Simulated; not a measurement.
# Sb2O8Ca6, a composed functional: a self-consistent calculation at fixed positions

Program: an electronic-structure code (development build), plane waves with its own PAW datasets. The cell is a known structure type with other elements put in, at an estimated volume. It was generated, and needn't be a real material.

## Input

Lengths are in Å, energies in eV and positions fractional. Keys for the starting density, mixing and convergence are left out.

```yaml
crystal:
  lattice:
    - [5.887447, 0.0, 0.0]
    - [0.0, 6.955874, 0.0]
    - [-1.896956, 0.0, 5.553521]
  atoms:
    - { symbol: Sb, position: [0.0, 0.14338, 0.25] }
    - { symbol: Sb, position: [0.0, 0.85662, 0.75] }
    - { symbol: O, position: [0.2214, 0.1021, 0.9964] }
    - { symbol: O, position: [0.7786, 0.1021, 0.5036] }
    - { symbol: O, position: [0.7786, 0.8979, 0.0036] }
    - { symbol: O, position: [0.2214, 0.8979, 0.4964] }
    - { symbol: O, position: [0.7545, 0.3591, 0.0231] }
    - { symbol: O, position: [0.2455, 0.3591, 0.4769] }
    - { symbol: O, position: [0.2455, 0.6409, 0.9769] }
    - { symbol: O, position: [0.7545, 0.6409, 0.5231] }
    - { symbol: Ca, position: [0.0, 0.6161, 0.25] }
    - { symbol: Ca, position: [0.0, 0.3839, 0.75] }
    - { symbol: Ca, position: [0.5, 0.1485, 0.75] }
    - { symbol: Ca, position: [0.5, 0.8515, 0.25] }
    - { symbol: Ca, position: [0.5, 0.4227, 0.25] }
    - { symbol: Ca, position: [0.5, 0.5773, 0.75] }
kpoints:
  mp_grid: { grid: [3, 3, 3], shift: [0.5, 0.5, 0.0] }
magnetization:
  spin_polarized: false
scf:
  occupations: { method: gaussian, width: 0.0283 }
  lower_state_search: "off"
hamiltonian:
  pseudopotentials: { kind: paw }
  xc:
    exchange: { pbe: { weight: 1.0, kappa: 0.547, mu: 0.1933 } }
    correlation: pbesol
basis:
  ecutwfc: 420
```

## Result

- Free energy: -28329.6527 eV per cell, -1770.6033 eV per atom (its zero depends on the PAW datasets)
- Energy extrapolated to zero smearing: -28329.6493 eV per cell
- Valence electrons: 138
- k-points at the start of the run: 10
- Spin: not polarised

Electrons near each atom are the smooth valence density's integral over a sphere (radii in Å: Sb 1.40, O 0.95, Ca 1.40). The spheres may overlap, only waves up to 11 Å⁻¹ are summed, and the values aren't ionic charges.

| Atom | Electrons |
|---|---|
| Sb 1 | 13.09 |
| Sb 2 | 13.09 |
| O 3 | 5.60 |
| O 4 | 5.60 |
| O 5 | 5.60 |
| O 6 | 5.60 |
| O 7 | 5.68 |
| O 8 | 5.68 |
| O 9 | 5.68 |
| O 10 | 5.68 |
| Ca 11 | 8.68 |
| Ca 12 | 8.68 |
| Ca 13 | 8.65 |
| Ca 14 | 8.65 |
| Ca 15 | 8.76 |
| Ca 16 | 8.76 |

Long-wave Fourier components of the smooth valence density, as its integral over the cell times exp(-iG·r), in electrons:

| h k l | d, Å | Re | Im |
|---|---|---|---|
| 0 1 0 | 6.956 | 2.31 | 0.00 |
| 1 0 0 | 5.571 | 13.2 | 0.00 |
| 1 1 0 | 4.348 | 9.95 | 0.00 |
| 1 -1 0 | 4.348 | 9.95 | 0.00 |
| 0 1 1 | 4.340 | -5.00 | 0.00 |
| 0 1 -1 | 4.340 | 5.00 | 0.00 |
| 1 1 -1 | 3.940 | 15.7 | 0.00 |
| 1 -1 -1 | 3.940 | -15.7 | 0.00 |
| 0 2 0 | 3.478 | 2.13 | 0.00 |
| 1 1 1 | 3.069 | -7.03 | 0.00 |
| 1 -1 1 | 3.069 | 7.03 | 0.00 |
| 1 2 0 | 2.950 | -5.07 | 0.00 |
| 1 -2 0 | 2.950 | -5.07 | 0.00 |
| 0 2 1 | 2.948 | -5.22 | 0.00 |

This state isn't known to be the ground state.
